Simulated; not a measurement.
# RuSe6O2, PBE +U: a self-consistent calculation at fixed positions

Program: an electronic-structure code (development build), plane waves with its own PAW datasets. The cell is a known structure type with other elements put in, at an estimated volume. It was generated, and needn't be a real material.

## Input

Lengths are in Å, energies in eV and positions fractional. Keys for the starting density, mixing and convergence are left out.

```yaml
crystal:
  lattice:
    - [6.217947, 0.0, 0.0]
    - [1.327406, 6.142625, 0.0]
    - [0.037775, 1.254261, 6.165994]
  atoms:
    - { symbol: Ru, position: [0.0, 0.0, 0.0], spin: 2.0 }
    - { symbol: Se, position: [0.08929, 0.23128, 0.68493], spin: 0.0 }
    - { symbol: Se, position: [0.91071, 0.76872, 0.31507], spin: 0.0 }
    - { symbol: O, position: [0.5379, 0.57518, 0.55197], spin: 0.0 }
    - { symbol: O, position: [0.4621, 0.42482, 0.44803], spin: 0.0 }
    - { symbol: Se, position: [0.22848, 0.6859, 0.90448], spin: 0.0 }
    - { symbol: Se, position: [0.77152, 0.3141, 0.09552], spin: 0.0 }
    - { symbol: Se, position: [0.29551, 0.05159, 0.19543], spin: 0.0 }
    - { symbol: Se, position: [0.70449, 0.94841, 0.80457], spin: 0.0 }
kpoints:
  mp_grid: { grid: [3, 3, 3], shift: [0.0, 0.5, 0.0] }
magnetization:
  spin_polarized: true
scf:
  occupations: { method: fermi_dirac }
hamiltonian:
  pseudopotentials: { kind: paw }
  xc: pbe
  hubbard:
    projectors: all-electron-ortho-atomic
    sites: [{ species: Ru, l: d, u_eff: 0.57 }]
    double_counting: amf
basis:
  ecutwfc: 420
```

## Result

- Free energy: -39817.5556 eV per cell, -4424.1728 eV per atom (its zero depends on the PAW datasets)
- Energy extrapolated to zero smearing: -39817.3754 eV per cell
- Valence electrons: 124
- k-points at the start of the run: 14
- Spin: collinear
- Total spin moment of the cell: about -0.4 μB

Electrons near each atom are the smooth valence density's integral over a sphere (radii in Å: Ru 1.40, Se 1.40, O 0.95). The spheres may overlap, only waves up to 11 Å⁻¹ are summed, and the values aren't ionic charges. The spin moments are the program's own, from other spheres that don't overlap.

| Atom | Electrons | Spin moment, μB |
|---|---|---|
| Ru 1 | 15.69 | 0.30 |
| Se 2 | 14.73 | 0.10 |
| Se 3 | 14.73 | 0.10 |
| O 4 | 5.46 | -0.52 |
| O 5 | 5.46 | -0.52 |
| Se 6 | 14.73 | 0.07 |
| Se 7 | 14.73 | 0.07 |
| Se 8 | 14.76 | 0.03 |
| Se 9 | 14.76 | 0.03 |

Eigenvalues of the Hubbard occupation matrices (spin up; spin down):

- Ru 1 4d: 0.64 0.64 0.79 0.81 0.84; 0.63 0.64 0.64 0.73 0.77

Long-wave Fourier components of the smooth valence density, as its integral over the cell times exp(-iG·r), in electrons:

| h k l | d, Å | Re | Im |
|---|---|---|---|
| 0 0 1 | 6.166 | 25.4 | 0.00 |
| 1 0 0 | 6.074 | 23.2 | 0.00 |
| 0 1 0 | 6.019 | 23.3 | 0.00 |
| 1 1 0 | 4.823 | 17.0 | 0.00 |
| 0 1 1 | 4.814 | 21.2 | 0.00 |
| 1 0 -1 | 4.409 | 10.4 | 0.00 |
| 1 0 1 | 4.249 | 16.2 | 0.00 |
| 1 1 1 | 4.065 | 18.4 | 0.00 |
| 0 1 -1 | 3.933 | 17.8 | 0.00 |
| 1 -1 0 | 3.880 | 13.7 | 0.00 |
| 1 1 -1 | 3.579 | 24.2 | 0.00 |
| 1 -1 -1 | 3.535 | 21.3 | 0.00 |
| 0 0 2 | 3.083 | -7.34 | 0.00 |
| 1 -1 1 | 3.080 | -60.8 | 0.00 |

This state isn't known to be the ground state.
